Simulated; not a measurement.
# Mn3O8Cd2, PBE: a self-consistent calculation at fixed positions

Program: an electronic-structure code (development build), plane waves with its own PAW datasets. The cell is strained, with displaced atoms. It was generated, and needn't be a real material.

## Input

Lengths are in Å, energies in eV and positions fractional. Keys for the starting density, mixing and convergence are left out.

```yaml
crystal:
  lattice:
    - [-0.003589, 5.969864, -0.007771]
    - [5.561355, -2.98827, -0.001268]
    - [1.699313, 0.005202, -4.791428]
  atoms:
    - { symbol: Mn, position: [0.249818, 0.991448, 0.003432] }
    - { symbol: Mn, position: [0.741181, 0.01383, 0.99882] }
    - { symbol: O, position: [0.095074, 0.172024, 0.107174] }
    - { symbol: O, position: [0.919541, 0.836072, 0.900227] }
    - { symbol: Mn, position: [0.994406, 0.013152, 0.49559] }
    - { symbol: O, position: [0.329583, 0.19424, 0.607826] }
    - { symbol: O, position: [0.128445, 0.814386, 0.406832] }
    - { symbol: O, position: [0.686284, 0.825655, 0.394849] }
    - { symbol: O, position: [0.865769, 0.171177, 0.608978] }
    - { symbol: Cd, position: [0.71804, 0.441109, 0.338625] }
    - { symbol: Cd, position: [0.27471, 0.558642, 0.652867] }
    - { symbol: O, position: [0.609547, 0.209364, 0.056351] }
    - { symbol: O, position: [0.400146, 0.793851, 0.92961] }
kpoints:
  mp_grid: { grid: [4, 4, 4], shift: [0.0, 0.0, 0.5] }
magnetization:
  spin_polarized: false
scf:
  occupations: { method: fermi_dirac }
  lower_state_search: "off"
hamiltonian:
  pseudopotentials: { kind: paw }
  xc: pbe
basis:
  ecutwfc: 420
```

## Result

- Free energy: -32740.6191 eV per cell, -2518.5092 eV per atom (its zero depends on the PAW datasets)
- Energy extrapolated to zero smearing: -32740.3416 eV per cell
- Valence electrons: 133
- k-points at the start of the run: 32
- Spin: not polarised

Electrons near each atom are the smooth valence density's integral over a sphere (radii in Å: Mn 1.40, O 0.95, Cd 1.40). The spheres may overlap, only waves up to 11 Å⁻¹ are summed, and the values aren't ionic charges.

| Atom | Electrons |
|---|---|
| Mn 1 | 15.45 |
| Mn 2 | 15.58 |
| O 3 | 5.67 |
| O 4 | 5.66 |
| Mn 5 | 16.30 |
| O 6 | 5.62 |
| O 7 | 5.62 |
| O 8 | 5.65 |
| O 9 | 5.72 |
| Cd 10 | 18.55 |
| Cd 11 | 18.56 |
| O 12 | 5.62 |
| O 13 | 5.58 |

Long-wave Fourier components of the smooth valence density, as its integral over the cell times exp(-iG·r), in electrons:

| h k l | d, Å | Re | Im |
|---|---|---|---|
| 0 1 0 | 5.238 | 24.1 | -1.69 |
| 1 -1 0 | 5.191 | 7.72 | 1.38 |
| 1 0 0 | 5.182 | 9.34 | 0.46 |
| 0 0 1 | 4.790 | -4.45 | -0.27 |
| 0 1 1 | 4.331 | 20.8 | 0.09 |
| 1 0 1 | 3.855 | 13.5 | 0.12 |
| 1 -1 -1 | 3.849 | 12.6 | -0.93 |
| 1 -1 1 | 3.264 | -35.7 | -3.02 |
| 1 0 -1 | 3.255 | -34.2 | 0.50 |
| 0 1 -1 | 3.061 | 30.4 | -0.27 |
| 1 -2 0 | 3.017 | 24.0 | 3.43 |
| 1 1 0 | 3.012 | 27.8 | 1.31 |
| 2 -1 0 | 2.985 | 17.5 | 0.62 |
| 1 -2 -1 | 2.967 | -36.3 | -2.91 |

This state isn't known to be the ground state.
